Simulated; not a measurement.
# CuFe2Pr, r2SCAN: a self-consistent calculation at fixed positions

Program: an electronic-structure code (development build), plane waves with its own PAW datasets. The cell is a known structure type with other elements put in, then strained and with its atoms displaced. It was generated, and needn't be a real material.

## Input

Lengths are in Å, energies in eV and positions fractional. Keys for the starting density, mixing and convergence are left out.

```yaml
crystal:
  lattice:
    - [-0.005104, 3.479813, 3.4727]
    - [3.511804, -0.003368, 3.470964]
    - [3.513588, 3.479862, -0.005152]
  atoms:
    - { symbol: Cu, position: [0.016175, 0.959834, 0.015659] }
    - { symbol: Fe, position: [0.23583, 0.205218, 0.273476] }
    - { symbol: Fe, position: [0.735381, 0.763697, 0.715208] }
    - { symbol: Pr, position: [0.517371, 0.454581, 0.506952] }
kpoints:
  mp_grid: { grid: [5, 5, 5], shift: [0.0, 0.5, 0.5] }
magnetization:
  spin_polarized: false
scf:
  occupations: { method: fermi_dirac }
  lower_state_search: standard
hamiltonian:
  pseudopotentials: { kind: paw }
  xc: r2scan
basis:
  ecutwfc: 500
```

## Result

- Free energy: -22544.9202 eV per cell, -5636.2300 eV per atom (its zero depends on the PAW datasets)
- Energy extrapolated to zero smearing: -22544.7194 eV per cell
- Valence electrons: 64
- k-points at the start of the run: 63
- Spin: not polarised

Electrons near each atom are the smooth valence density's integral over a sphere (radii in Å: Cu 1.40, Fe 1.40, Pr 1.40). The spheres may overlap, only waves up to 11 Å⁻¹ are summed, and the values aren't ionic charges.

| Atom | Electrons |
|---|---|
| Cu 1 | 18.15 |
| Fe 2 | 15.16 |
| Fe 3 | 15.20 |
| Pr 4 | 10.36 |

Long-wave Fourier components of the smooth valence density, as its integral over the cell times exp(-iG·r), in electrons:

| h k l | d, Å | Re | Im |
|---|---|---|---|
| 0 0 1 | 4.033 | 3.57 | -1.43 |
| 1 0 0 | 4.033 | 8.40 | -0.80 |
| 0 1 0 | 4.030 | 13.1 | 2.33 |
| 1 1 1 | 4.025 | 8.54 | -0.18 |
| 0 1 1 | 3.515 | -2.66 | 0.73 |
| 1 0 1 | 3.482 | -2.27 | -7.21 |
| 1 1 0 | 3.474 | -1.95 | -1.04 |
| 1 -1 0 | 2.475 | 35.7 | -6.22 |
| 1 0 -1 | 2.474 | 36.9 | 0.78 |
| 1 1 2 | 2.473 | 36.2 | 4.82 |
| 1 2 1 | 2.469 | 34.8 | 11.8 |
| 0 1 -1 | 2.461 | 34.7 | 6.94 |
| 2 1 1 | 2.458 | 36.1 | 5.63 |
| 1 -1 -1 | 2.117 | 8.93 | -2.08 |

This state isn't known to be the ground state.
